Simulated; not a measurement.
# K2Au2S2, r2SCAN: a self-consistent calculation at fixed positions

Program: an electronic-structure code (development build), plane waves with its own PAW datasets. The cell is strained, with displaced atoms. It was generated, and needn't be a real material.

## Input

Lengths are in Å, energies in eV and positions fractional. Keys for the starting density, mixing and convergence are left out.

```yaml
crystal:
  lattice:
    - [3.16702, 3.965173, 0.019159]
    - [3.180952, -3.976362, 0.002043]
    - [-0.021929, -0.014216, -6.585539]
  atoms:
    - { symbol: K, position: [0.343106, 0.616321, 0.75959] }
    - { symbol: K, position: [0.677599, 0.361954, 0.237443] }
    - { symbol: Au, position: [0.985031, 0.003303, 0.985512] }
    - { symbol: Au, position: [0.010249, 0.977807, 0.474271] }
    - { symbol: S, position: [0.763064, 0.208989, 0.746209] }
    - { symbol: S, position: [0.220112, 0.811945, 0.283323] }
kpoints:
  mp_grid: { grid: [4, 4, 3], shift: [0.0, 0.0, 0.5] }
magnetization:
  spin_polarized: false
scf:
  occupations: { method: fermi_dirac }
  lower_state_search: "off"
hamiltonian:
  pseudopotentials: { kind: paw }
  xc: r2scan
basis:
  ecutwfc: 500
```

## Result

- Free energy: -31227.2524 eV per cell, -5204.5421 eV per atom (its zero depends on the PAW datasets)
- Energy extrapolated to zero smearing: -31227.2524 eV per cell
- Valence electrons: 68
- k-points at the start of the run: 26
- Spin: not polarised

Electrons near each atom are the smooth valence density's integral over a sphere (radii in Å: K 1.40, Au 1.40, S 1.32). The spheres may overlap, only waves up to 11 Å⁻¹ are summed, and the values aren't ionic charges.

| Atom | Electrons |
|---|---|
| K 1 | 7.83 |
| K 2 | 7.84 |
| Au 3 | 17.86 |
| Au 4 | 18.24 |
| S 5 | 5.35 |
| S 6 | 5.93 |

Long-wave Fourier components of the smooth valence density, as the integral over the cell of the density times exp(-iG·r), in electrons:

| h k l | d, Å | Re | Im |
|---|---|---|---|
| 0 0 1 | 6.585 | 0.04 | -1.04 |
| 0 1 0 | 4.967 | 24.6 | 0.99 |
| 1 0 0 | 4.950 | 25.8 | 1.00 |
| 1 0 -1 | 3.972 | -3.41 | 5.18 |
| 1 -1 0 | 3.971 | 17.8 | -1.63 |
| 0 1 -1 | 3.970 | 0.74 | -1.00 |
| 0 1 1 | 3.961 | -1.96 | -5.08 |
| 1 0 1 | 3.942 | 2.53 | 0.98 |
| 1 -1 -1 | 3.407 | 14.6 | 4.21 |
| 1 -1 1 | 3.394 | -13.1 | 4.48 |
| 0 0 2 | 3.293 | 7.65 | 7.26 |
| 1 1 0 | 3.174 | 40.0 | 1.78 |
| 1 1 -1 | 2.867 | 3.44 | 0.81 |
| 1 1 1 | 2.852 | -2.88 | -0.68 |

This state isn't known to be the ground state.
